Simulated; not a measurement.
# Mg2Na2As, a composed functional: a self-consistent calculation at fixed positions

Program: an electronic-structure code (development build), plane waves with its own PAW datasets. The cell is a crystal's, with a point defect. It was generated, and needn't be a real material.

## Input

Lengths are in Å, energies in eV and positions fractional. Keys for the starting density, mixing and convergence are left out.

```yaml
crystal:
  lattice:
    - [4.599132, 0.006026, -0.114842]
    - [0.006026, 4.393166, -0.050727]
    - [-0.185378, -0.081884, 6.867938]
  atoms:
    - { symbol: Mg, position: [0.022244, 0.961978, 0.998783] }
    - { symbol: Mg, position: [0.446213, 0.451868, 0.018463] }
    - { symbol: Na, position: [0.487898, 0.911711, 0.64012] }
    - { symbol: Na, position: [0.974616, 0.509716, 0.381637] }
    - { symbol: As, position: [0.559539, 0.985374, 0.251381] }
kpoints:
  mp_grid: { grid: [4, 4, 3], shift: [0.0, 0.0, 0.5] }
magnetization:
  spin_polarized: false
scf:
  occupations: { method: fermi_dirac, width: 0.0108 }
  lower_state_search: "off"
hamiltonian:
  pseudopotentials: { kind: paw }
  xc: { exchange: { b88: 0.18, pbe: 0.82 }, correlation: lda }
basis:
  ecutwfc: 420
```

## Result

- Free energy: -11765.6721 eV per cell, -2353.1344 eV per atom (its zero depends on the PAW datasets)
- Energy extrapolated to zero smearing: -11765.6710 eV per cell
- Valence electrons: 53
- k-points at the start of the run: 26
- Spin: not polarised

Electrons near each atom are the smooth valence density's integral over a sphere (radii in Å: Mg 1.40, Na 1.40, As 1.40). The spheres may overlap, only waves up to 11 Å⁻¹ are summed, and the values aren't ionic charges.

| Atom | Electrons |
|---|---|
| Mg 1 | 8.84 |
| Mg 2 | 8.88 |
| Na 3 | 8.30 |
| Na 4 | 8.22 |
| As 5 | 14.11 |

Long-wave Fourier components of the smooth valence density, as its integral over the cell times exp(-iG·r), in electrons:

| h k l | d, Å | Re | Im |
|---|---|---|---|
| 0 0 1 | 6.860 | 6.75 | -14.0 |
| 1 0 0 | 4.594 | -11.4 | 1.31 |
| 0 1 0 | 4.392 | 11.4 | 5.06 |
| 1 0 -1 | 3.912 | -5.40 | -5.82 |
| 0 1 -1 | 3.739 | 3.23 | -2.13 |
| 1 0 1 | 3.729 | 5.11 | -2.81 |
| 0 1 1 | 3.660 | -0.43 | -4.20 |
| 0 0 2 | 3.430 | 2.87 | -1.15 |
| 1 1 0 | 3.178 | -9.34 | 3.30 |
| 1 -1 0 | 3.172 | -8.08 | 3.95 |
| 1 1 -1 | 2.943 | 15.0 | -1.52 |
| 1 -1 -1 | 2.900 | 20.7 | -11.1 |
| 1 -1 1 | 2.859 | 22.9 | 4.58 |
| 1 1 1 | 2.827 | 26.2 | 16.7 |

This state isn't known to be the ground state.
